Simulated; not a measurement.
# NC2H7, BLYP: a self-consistent calculation at fixed positions

Program: an electronic-structure code (development build), plane waves with its own PAW datasets. The system is an isolated atom, molecule or cluster in a periodic box.

## Input

Lengths are in Å, energies in eV and positions fractional. Keys for the starting density, mixing and convergence are left out.

```yaml
crystal:
  lattice:
    - [11.018899, 0.0, 0.0]
    - [0.0, 11.588803, 0.0]
    - [0.0, 0.0, 11.192543]
  atoms:
    - { symbol: "N", position: [0.517534227, 0.585149694, 0.435813707] }
    - { symbol: C, position: [0.459748448, 0.520287281, 0.537714561] }
    - { symbol: C, position: [0.529937252, 0.413413145, 0.547108214] }
    - { symbol: H, position: [0.451058343, 0.651733717, 0.417951475] }
    - { symbol: H, position: [0.494971073, 0.523254828, 0.360596286] }
    - { symbol: H, position: [0.493760657, 0.580180328, 0.609104881] }
    - { symbol: H, position: [0.366278826, 0.513423987, 0.527970568] }
    - { symbol: H, position: [0.491749062, 0.348266283, 0.499750845] }
    - { symbol: H, position: [0.633721174, 0.421765176, 0.516149595] }
    - { symbol: H, position: [0.531696905, 0.39178576, 0.639403714] }
kpoints:
  mp_grid: { grid: [1, 1, 1], shift: [0.0, 0.0, 0.0] }
magnetization:
  spin_polarized: false
scf:
  occupations: { method: fermi_dirac }
  lower_state_search: "off"
hamiltonian:
  pseudopotentials: { kind: paw }
  xc: blyp
basis:
  ecutwfc: 420
```

## Result

- Free energy: -1000.8115 eV per cell, -100.0812 eV per atom (its zero depends on the PAW datasets)
- Energy extrapolated to zero smearing: -1000.8115 eV per cell
- Valence electrons: 20
- k-points at the start of the run: 1
- Spin: not polarised

Electrons near each atom are the smooth valence density's integral over a sphere (radii in Å: N 1.02, C 1.06, H 0.66). The spheres may overlap, only waves up to 11 Å⁻¹ are summed, and the values aren't ionic charges.

| Atom | Electrons |
|---|---|
| N 1 | 5.22 |
| C 2 | 4.77 |
| C 3 | 4.74 |
| H 4 | 0.87 |
| H 5 | 0.80 |
| H 6 | 0.86 |
| H 7 | 0.96 |
| H 8 | 0.99 |
| H 9 | 0.76 |
| H 10 | 0.92 |

Long-wave Fourier components of the smooth valence density, as its integral over the cell times exp(-iG·r), in electrons:

| h k l | d, Å | Re | Im |
|---|---|---|---|
| 0 1 0 | 11.589 | -16.8 | 0.66 |
| 0 0 1 | 11.193 | -17.6 | 0.52 |
| 1 0 0 | 11.019 | -18.4 | 0.24 |
| 0 1 1 | 8.051 | 16.9 | -1.02 |
| 0 1 -1 | 8.051 | 12.7 | 0.07 |
| 1 1 0 | 7.985 | 16.2 | -0.76 |
| 1 -1 0 | 7.985 | 14.5 | 0.69 |
| 1 0 1 | 7.852 | 16.2 | -0.56 |
| 1 0 -1 | 7.852 | 16.1 | 0.22 |
| 1 1 1 | 6.500 | -16.4 | 1.26 |
| 1 1 -1 | 6.500 | -12.1 | -0.18 |
| 1 -1 1 | 6.500 | -10.9 | -0.45 |
| 1 -1 -1 | 6.500 | -14.6 | -0.67 |
| 0 2 0 | 5.794 | 9.34 | -1.39 |

This state isn't known to be the ground state.
